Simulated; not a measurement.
# Li3SmBi2, r2SCAN +U: a self-consistent calculation at fixed positions

Program: an electronic-structure code (development build), plane waves with its own PAW datasets. The cell is disordered. It was generated, and needn't be a real material.

## Input

Lengths are in Å, energies in eV and positions fractional. Keys for the starting density, mixing and convergence are left out.

```yaml
crystal:
  lattice:
    - [5.451209, -0.380939, -0.750859]
    - [-0.790494, 4.603054, -1.145627]
    - [0.879687, -0.180315, 5.770711]
  atoms:
    - { symbol: Li, position: [0.813023, 0.271509, 0.380631] }
    - { symbol: Li, position: [0.350542, 0.926837, 0.900365] }
    - { symbol: Li, position: [0.926722, 0.862341, 0.564713] }
    - { symbol: Sm, position: [0.324764, 0.577778, 0.248871] }
    - { symbol: Bi, position: [0.338057, 0.331917, 0.678531] }
    - { symbol: Bi, position: [0.845632, 0.759393, 0.010349] }
kpoints:
  mp_grid: { grid: [4, 4, 3], shift: [0.0, 0.0, 0.0] }
magnetization:
  spin_polarized: false
scf:
  occupations: { method: tetrahedron }
hamiltonian:
  pseudopotentials: { kind: paw }
  xc: r2scan
  hubbard:
    projectors: all-electron-ortho-atomic
    sites: [{ species: Sm, l: f, u: 3.98, j: 0.51 }]
basis:
  ecutwfc: 500
```

## Result

- Free energy: -33693.0845 eV per cell, -5615.5141 eV per atom (its zero depends on the PAW datasets)
- Valence electrons: 55
- k-points at the start of the run: 26
- Spin: not polarised

Electrons near each atom are the smooth valence density's integral over a sphere (radii in Å: Li 1.40, Sm 1.40, Bi 1.40). The spheres may overlap, only waves up to 11 Å⁻¹ are summed, and the values aren't ionic charges.

| Atom | Electrons |
|---|---|
| Li 1 | 2.58 |
| Li 2 | 2.78 |
| Li 3 | 2.62 |
| Sm 4 | 13.82 |
| Bi 5 | 13.04 |
| Bi 6 | 12.96 |

Eigenvalues of the Hubbard occupation matrices (for one spin):

- Sm 4 4f: 0.00 0.00 0.00 0.00 0.95 0.97 0.98

Long-wave Fourier components of the smooth valence density, as its integral over the cell times exp(-iG·r), in electrons:

| h k l | d, Å | Re | Im |
|---|---|---|---|
| 0 0 1 | 5.585 | 5.00 | -1.95 |
| 1 0 0 | 5.404 | -3.65 | -10.4 |
| 0 1 0 | 4.510 | -12.0 | 7.39 |
| 0 1 -1 | 4.151 | -8.25 | 8.36 |
| 1 0 -1 | 3.970 | 4.05 | 9.36 |
| 1 -1 0 | 3.863 | 16.5 | 3.94 |
| 1 0 1 | 3.803 | 5.31 | 7.43 |
| 1 -1 1 | 3.564 | 13.6 | 4.11 |
| 1 1 0 | 3.165 | -1.34 | 16.8 |
| 0 1 1 | 3.094 | 11.6 | 18.0 |
| 1 1 -1 | 3.074 | -5.30 | 11.0 |
| 1 -1 -1 | 2.894 | -8.03 | -11.4 |
| 0 0 2 | 2.792 | -3.65 | -4.47 |
| 0 1 -2 | 2.763 | 12.8 | 4.72 |

This state isn't known to be the ground state.
